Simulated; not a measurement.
# O7Be4Te, a composed functional: a self-consistent calculation at fixed positions

Program: an electronic-structure code (development build), plane waves with its own PAW datasets. The cell is strained, with displaced atoms. It was generated, and needn't be a real material.

## Input

Lengths are in Å, energies in eV and positions fractional. Keys for the starting density, mixing and convergence are left out.

```yaml
crystal:
  lattice:
    - [0.050235, 3.80973, 3.619879]
    - [3.694991, -0.084547, 3.754661]
    - [3.748299, 3.99782, -0.137855]
  atoms:
    - { symbol: O, position: [0.772265, 0.73585, 0.740364] }
    - { symbol: O, position: [0.74638, 0.233368, 0.257289] }
    - { symbol: O, position: [0.76457, 0.240368, 0.740955] }
    - { symbol: O, position: [0.248684, 0.738632, 0.764184] }
    - { symbol: O, position: [0.228303, 0.742528, 0.254236] }
    - { symbol: O, position: [0.756539, 0.745894, 0.280001] }
    - { symbol: O, position: [0.277759, 0.263189, 0.724319] }
    - { symbol: Be, position: [0.629474, 0.645024, 0.601151] }
    - { symbol: Be, position: [0.137088, 0.607864, 0.636216] }
    - { symbol: Be, position: [0.627446, 0.616169, 0.122125] }
    - { symbol: Be, position: [0.643198, 0.10844, 0.612765] }
    - { symbol: Te, position: [0.004035, 0.961355, 0.005979] }
kpoints:
  mp_grid: { grid: [4, 4, 4], shift: [0.0, 0.5, 0.5] }
magnetization:
  spin_polarized: false
scf:
  occupations: { method: fermi_dirac }
  lower_state_search: "off"
hamiltonian:
  pseudopotentials: { kind: paw }
  xc: { exchange: r2scan, correlation: pbesol }
basis:
  ecutwfc: 500
```

## Result

- Free energy: -11377.1098 eV per cell, -948.0925 eV per atom (its zero depends on the PAW datasets)
- Energy extrapolated to zero smearing: -11377.1098 eV per cell
- Valence electrons: 66
- k-points at the start of the run: 32
- Spin: not polarised

Electrons near each atom are the smooth valence density's integral over a sphere (radii in Å: O 0.95, Be 1.31, Te 1.40). The spheres may overlap, only waves up to 11 Å⁻¹ are summed, and the values aren't ionic charges.

| Atom | Electrons |
|---|---|
| O 1 | 6.00 |
| O 2 | 5.92 |
| O 3 | 5.84 |
| O 4 | 6.11 |
| O 5 | 5.93 |
| O 6 | 6.09 |
| O 7 | 5.91 |
| Be 8 | 4.88 |
| Be 9 | 4.99 |
| Be 10 | 3.36 |
| Be 11 | 4.74 |
| Te 12 | 15.80 |

Long-wave Fourier components of the smooth valence density, as the integral over the cell of the density times exp(-iG·r), in electrons:

| h k l | d, Å | Re | Im |
|---|---|---|---|
| 0 0 1 | 4.522 | 7.83 | 6.30 |
| 0 1 0 | 4.440 | 9.24 | 9.35 |
| 1 1 1 | 4.317 | 11.9 | -4.76 |
| 1 0 0 | 4.242 | 11.4 | 6.35 |
| 1 0 1 | 3.937 | 16.0 | -2.48 |
| 1 1 0 | 3.749 | 15.2 | 5.82 |
| 0 1 1 | 3.696 | 15.1 | 1.42 |
| 0 1 -1 | 2.817 | 3.94 | 3.60 |
| 1 1 2 | 2.732 | 3.76 | -0.63 |
| 1 -1 0 | 2.659 | 3.66 | -2.77 |
| 1 2 1 | 2.633 | 3.20 | 5.52 |
| 1 0 -1 | 2.631 | 3.95 | -0.75 |
| 2 1 1 | 2.624 | 4.21 | 2.40 |
| 1 0 2 | 2.416 | 5.64 | -4.05 |

This state isn't known to be the ground state.
